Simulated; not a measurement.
# S8Zn4Ge4, r2SCAN: a self-consistent calculation at fixed positions

Program: an electronic-structure code (development build), plane waves with its own PAW datasets. The cell is a known structure type with other elements put in, then strained and with its atoms displaced. It was generated, and needn't be a real material.

## Input

Lengths are in Å, energies in eV and positions fractional. Keys for the starting density, mixing and convergence are left out.

```yaml
crystal:
  lattice:
    - [6.098894, -0.001733, 0.066088]
    - [-0.002047, 7.561205, 0.013895]
    - [0.062937, 0.011205, 6.1126]
  atoms:
    - { symbol: S, position: [0.07086, 0.108259, 0.365757] }
    - { symbol: S, position: [0.916054, 0.889547, 0.862532] }
    - { symbol: S, position: [0.44185, 0.621059, 0.831207] }
    - { symbol: S, position: [0.526167, 0.393905, 0.334798] }
    - { symbol: Zn, position: [0.065588, 0.610066, 0.987616] }
    - { symbol: Zn, position: [0.947891, 0.383309, 0.512175] }
    - { symbol: Zn, position: [0.437395, 0.116862, 0.471091] }
    - { symbol: Zn, position: [0.580565, 0.888212, 0.005385] }
    - { symbol: Ge, position: [0.067249, 0.126274, 0.983128] }
    - { symbol: Ge, position: [0.881198, 0.88671, 0.491531] }
    - { symbol: Ge, position: [0.422553, 0.650635, 0.494954] }
    - { symbol: Ge, position: [0.56028, 0.376787, 0.059744] }
    - { symbol: S, position: [0.142493, 0.636897, 0.370989] }
    - { symbol: S, position: [0.922865, 0.335138, 0.842413] }
    - { symbol: S, position: [0.42864, 0.148966, 0.869592] }
    - { symbol: S, position: [0.609925, 0.837278, 0.402729] }
kpoints:
  mp_grid: { grid: [3, 3, 3], shift: [0.0, 0.0, 0.5] }
magnetization:
  spin_polarized: false
scf:
  occupations: { method: cold, width: 0.0288 }
  lower_state_search: "off"
hamiltonian:
  pseudopotentials: { kind: paw }
  xc: r2scan
basis:
  ecutwfc: 500
```

## Result

- Free energy: -37746.6138 eV per cell, -2359.1634 eV per atom (its zero depends on the PAW datasets)
- Energy extrapolated to zero smearing: -37746.6139 eV per cell
- Valence electrons: 152
- k-points at the start of the run: 14
- Spin: not polarised

Electrons near each atom are the smooth valence density's integral over a sphere (radii in Å: S 1.32, Zn 1.40, Ge 1.40). The spheres may overlap, only waves up to 11 Å⁻¹ are summed, and the values aren't ionic charges.

| Atom | Electrons |
|---|---|
| S 1 | 5.59 |
| S 2 | 5.67 |
| S 3 | 5.61 |
| S 4 | 6.45 |
| Zn 5 | 11.25 |
| Zn 6 | 11.55 |
| Zn 7 | 11.41 |
| Zn 8 | 11.44 |
| Ge 9 | 13.71 |
| Ge 10 | 14.08 |
| Ge 11 | 14.67 |
| Ge 12 | 14.18 |
| S 13 | 5.87 |
| S 14 | 5.86 |
| S 15 | 5.54 |
| S 16 | 6.52 |

Long-wave Fourier components of the smooth valence density, as its integral over the cell times exp(-iG·r), in electrons:

| h k l | d, Å | Re | Im |
|---|---|---|---|
| 0 1 0 | 7.561 | 1.86 | 0.16 |
| 0 0 1 | 6.112 | -2.29 | -3.49 |
| 1 0 0 | 6.098 | -2.93 | 1.25 |
| 0 1 1 | 4.762 | -2.21 | -8.10 |
| 1 -1 0 | 4.748 | 7.02 | 10.4 |
| 1 1 0 | 4.745 | 1.61 | 2.72 |
| 0 1 -1 | 4.745 | 0.46 | -11.8 |
| 1 0 1 | 4.363 | 2.14 | 8.25 |
| 1 0 -1 | 4.272 | 2.72 | -8.83 |
| 1 1 1 | 3.783 | 6.78 | -3.57 |
| 0 2 0 | 3.781 | 0.89 | -0.20 |
| 1 -1 1 | 3.775 | -4.48 | -11.0 |
| 1 -1 -1 | 3.724 | 7.40 | -4.77 |
| 1 1 -1 | 3.715 | -3.08 | 3.36 |

This state isn't known to be the ground state.
